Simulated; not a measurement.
# Cs2Ni2Br6, HSE06: a self-consistent calculation at fixed positions

Program: an electronic-structure code (development build), plane waves with its own PAW datasets. The cell is strained, with displaced atoms. It was generated, and needn't be a real material.

## Input

Lengths are in Å, energies in eV and positions fractional. Keys for the starting density, mixing and convergence are left out.

```yaml
crystal:
  lattice:
    - [7.396486, -0.059844, -0.164454]
    - [-3.750069, 6.534522, 0.078731]
    - [-0.137258, -0.003369, 6.099709]
  atoms:
    - { symbol: Cs, position: [0.318962, 0.632896, 0.781167] }
    - { symbol: Cs, position: [0.736906, 0.385831, 0.254859] }
    - { symbol: Ni, position: [0.982874, 0.979963, 0.034914] }
    - { symbol: Ni, position: [0.002928, 0.00676, 0.509632] }
    - { symbol: Br, position: [0.05469, 0.21159, 0.259502] }
    - { symbol: Br, position: [0.831253, 0.167617, 0.743649] }
    - { symbol: Br, position: [0.724583, 0.866533, 0.25072] }
    - { symbol: Br, position: [0.845882, 0.678226, 0.746008] }
    - { symbol: Br, position: [0.154673, 0.878404, 0.249362] }
    - { symbol: Br, position: [0.232741, 0.120396, 0.750079] }
kpoints:
  mp_grid: { grid: [2, 2, 2], shift: [0, 0, 0] }
magnetization:
  spin_polarized: false
scf:
  occupations: { method: fermi_dirac, width: 0.024 }
hamiltonian:
  pseudopotentials: { kind: paw }
  xc: hse06
basis:
  ecutwfc: 420
```

## Result

The hybrid ran on the mesh above. Its free energy and density were then corrected to a 3×3×3 mesh, by adding the change that a PBE run showed between the two meshes.

- Free energy: -39741.8560 eV per cell, -3974.1856 eV per atom (its zero depends on the PAW datasets)
- Valence electrons: 96
- k-points at the start of the run: 8
- Spin: not polarised

Electrons near each atom are the smooth valence density's integral over a sphere (radii in Å: Cs 1.40, Ni 1.38, Br 1.40). The spheres may overlap, only waves up to 11 Å⁻¹ are summed, and the values aren't ionic charges.

| Atom | Electrons |
|---|---|
| Cs 1 | 6.68 |
| Cs 2 | 6.70 |
| Ni 3 | 18.40 |
| Ni 4 | 18.48 |
| Br 5 | 6.79 |
| Br 6 | 6.17 |
| Br 7 | 6.41 |
| Br 8 | 6.14 |
| Br 9 | 6.41 |
| Br 10 | 6.47 |

Long-wave Fourier components of the smooth valence density, as the integral over the cell of the density times exp(-iG·r), in electrons:

| h k l | d, Å | Re | Im |
|---|---|---|---|
| 0 1 0 | 6.504 | 37.8 | 0.80 |
| 1 -1 0 | 6.471 | 36.8 | 0.52 |
| 1 0 0 | 6.382 | 44.5 | 5.24 |
| 0 0 1 | 6.095 | 0.00 | -2.55 |
| 1 -1 -1 | 4.524 | 2.50 | 2.78 |
| 1 0 -1 | 4.497 | -7.15 | 5.64 |
| 0 1 -1 | 4.451 | 0.14 | 9.69 |
| 0 1 1 | 4.444 | -2.43 | -2.14 |
| 1 -1 1 | 4.354 | -3.92 | -2.51 |
| 1 0 1 | 4.323 | 4.49 | -4.25 |
| 1 -2 0 | 3.766 | 31.5 | -1.04 |
| 1 1 0 | 3.714 | 34.1 | -4.37 |
| 2 -1 0 | 3.695 | 31.0 | -2.12 |
| 0 2 0 | 3.252 | 21.0 | -1.47 |

A later search on this cell and these settings reached a state 42 meV per atom lower, so the state above isn't the ground state. Spin polarisation was switched off, and a magnetic state may lie much lower.
